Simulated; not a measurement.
# N4Ti4I4, a composed functional: a self-consistent calculation at fixed positions

Program: an electronic-structure code (development build), plane waves with its own PAW datasets. The cell is a slab in vacuum. It was generated, and needn't be a real material.

## Input

Lengths are in Å, energies in eV and positions fractional. Keys for the starting density, mixing and convergence are left out.

```yaml
crystal:
  lattice:
    - [8.849934, 0.0, 0.0]
    - [-0.009479, 3.894755, 0.0]
    - [0.0, 0.0, 22.48244572]
  atoms:
    - { symbol: "N", position: [0.962432, 0.008788, 0.46493906] }
    - { symbol: "N", position: [0.987096, 0.98147, 0.61143591] }
    - { symbol: "N", position: [0.040124, 0.500215, 0.37807275] }
    - { symbol: "N", position: [0.052806, 0.539129, 0.54724583] }
    - { symbol: Ti, position: [0.082237, 0.03288, 0.38789513] }
    - { symbol: Ti, position: [0.092957, 0.011204, 0.53690676] }
    - { symbol: Ti, position: [0.911562, 0.457484, 0.46769327] }
    - { symbol: Ti, position: [0.933687, 0.458661, 0.61491542] }
    - { symbol: I, position: [0.316155, 0.005946, 0.46529379] }
    - { symbol: I, position: [0.321783, 0.992853, 0.62192725] }
    - { symbol: I, position: [0.682216, 0.476014, 0.39029813] }
    - { symbol: I, position: [0.685128, 0.549736, 0.54564295] }
kpoints:
  mp_grid: { grid: [2, 5, 1], shift: [0.0, 0.0, 0.0] }
magnetization:
  spin_polarized: false
scf:
  occupations: { method: fermi_dirac }
  lower_state_search: "off"
hamiltonian:
  pseudopotentials: { kind: paw }
  xc: { exchange: { slater: 0.86, rpbe: 0.14 }, correlation: lyp }
efield:
  axis: 3
  dipole_correction: true
basis:
  ecutwfc: 420
```

## Result

- Free energy: -40535.9868 eV per cell, -3377.9989 eV per atom (its zero depends on the PAW datasets)
- Energy extrapolated to zero smearing: -40535.9597 eV per cell
- Valence electrons: 136
- k-points at the start of the run: 6
- Spin: not polarised

Electrons near each atom are the smooth valence density's integral over a sphere (radii in Å: N 1.02, Ti 1.40, I 1.40). The spheres may overlap, only waves up to 11 Å⁻¹ are summed, and the values aren't ionic charges.

| Atom | Electrons |
|---|---|
| N 1 | 5.01 |
| N 2 | 4.87 |
| N 3 | 4.73 |
| N 4 | 4.98 |
| Ti 5 | 11.29 |
| Ti 6 | 11.95 |
| Ti 7 | 11.50 |
| Ti 8 | 11.45 |
| I 9 | 15.16 |
| I 10 | 15.06 |
| I 11 | 15.08 |
| I 12 | 15.11 |

Long-wave Fourier components of the smooth valence density, as the integral over the cell of the density times exp(-iG·r), in electrons:

| h k l | d, Å | Re | Im |
|---|---|---|---|
| 0 0 1 | 22.482 | -116 | 2.70 |
| 0 0 2 | 11.241 | 65.7 | -3.50 |
| 1 0 0 | 8.850 | 30.9 | -2.32 |
| 1 0 1 | 8.235 | -18.9 | 1.12 |
| 1 0 -1 | 8.235 | -34.3 | 1.55 |
| 0 0 3 | 7.494 | -11.4 | 2.08 |
| 1 0 2 | 6.954 | 6.51 | 0.24 |
| 1 0 -2 | 6.954 | 25.0 | 0.97 |
| 1 0 3 | 5.719 | -0.85 | 0.28 |
| 1 0 -3 | 5.719 | -6.38 | -3.08 |
| 0 0 4 | 5.621 | -23.2 | 0.20 |
| 1 0 4 | 4.745 | 3.65 | -3.01 |
| 1 0 -4 | 4.745 | -12.7 | 2.49 |
| 0 0 5 | 4.497 | 28.5 | -1.52 |

This state isn't known to be the ground state.
